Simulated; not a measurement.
# Cd2V6Sm3NIn, PBE: a self-consistent calculation at fixed positions

Program: an electronic-structure code (development build), plane waves with its own PAW datasets. The cell is a stack of two films. It was generated, and needn't be a real material.

## Input

Lengths are in Å, energies in eV and positions fractional. Keys for the starting density, mixing and convergence are left out.

```yaml
crystal:
  lattice:
    - [4.954077, -0.016639, -0.012697]
    - [0.016639, -4.980034, -0.011634]
    - [-0.038914, 0.035656, 15.219561]
  atoms:
    - { symbol: Cd, position: [0.95739, 0.218127, 0.246726] }
    - { symbol: Cd, position: [0.948582, 0.271004, 0.571214] }
    - { symbol: V, position: [0.900333, 0.719582, 0.080125] }
    - { symbol: V, position: [0.947242, 0.716331, 0.43755] }
    - { symbol: V, position: [0.474595, 0.230087, 0.087599] }
    - { symbol: V, position: [0.406269, 0.220501, 0.396686] }
    - { symbol: V, position: [0.437883, 0.710646, 0.241881] }
    - { symbol: V, position: [0.440894, 0.726244, 0.575263] }
    - { symbol: Sm, position: [0.57573, 0.403571, 0.757616] }
    - { symbol: Sm, position: [0.159198, 0.853928, 0.749899] }
    - { symbol: Sm, position: [0.636119, 0.871665, 0.907542] }
    - { symbol: "N", position: [0.623105, 0.879526, 0.767896] }
    - { symbol: In, position: [0.136218, 0.409084, 0.913444] }
kpoints:
  mp_grid: { grid: [4, 4, 2], shift: [0.0, 0.0, 0.5] }
magnetization:
  spin_polarized: false
scf:
  occupations: { method: fermi_dirac }
  lower_state_search: "off"
hamiltonian:
  pseudopotentials: { kind: paw }
  xc: pbe
basis:
  ecutwfc: 420
```

## Result

- Free energy: -64670.1193 eV per cell, -4974.6246 eV per atom (its zero depends on the PAW datasets)
- Energy extrapolated to zero smearing: -64668.6259 eV per cell
- Valence electrons: 184
- k-points at the start of the run: 16
- Spin: not polarised

Electrons near each atom are the smooth valence density's integral over a sphere (radii in Å: Cd 1.40, V 1.40, Sm 1.40, N 1.02, In 1.40). The spheres may overlap, only waves up to 11 Å⁻¹ are summed, and the values aren't ionic charges.

| Atom | Electrons |
|---|---|
| Cd 1 | 18.54 |
| Cd 2 | 18.60 |
| V 3 | 11.51 |
| V 4 | 11.44 |
| V 5 | 11.47 |
| V 6 | 11.41 |
| V 7 | 11.41 |
| V 8 | 11.54 |
| Sm 9 | 13.79 |
| Sm 10 | 13.80 |
| Sm 11 | 13.88 |
| N 12 | 4.83 |
| In 13 | 11.44 |

Long-wave Fourier components of the smooth valence density, as its integral over the cell times exp(-iG·r), in electrons:

| h k l | d, Å | Re | Im |
|---|---|---|---|
| 0 0 1 | 15.219 | -2.78 | 7.58 |
| 0 0 2 | 7.610 | -10.2 | -1.15 |
| 0 0 3 | 5.073 | -14.7 | 7.36 |
| 0 1 0 | 4.980 | -3.84 | -3.53 |
| 1 0 0 | 4.954 | 3.18 | 3.79 |
| 0 1 -1 | 4.739 | 17.0 | 9.12 |
| 0 1 1 | 4.726 | -11.6 | 5.50 |
| 1 0 -1 | 4.718 | -11.6 | 15.1 |
| 1 0 1 | 4.704 | -10.8 | -3.67 |
| 0 1 -2 | 4.176 | -0.80 | -1.12 |
| 1 0 -2 | 4.161 | 3.97 | 11.5 |
| 0 1 2 | 4.158 | -10.5 | 5.95 |
| 1 0 2 | 4.142 | 13.9 | -0.81 |
| 0 0 4 | 3.805 | 12.6 | -11.5 |

This state isn't known to be the ground state.
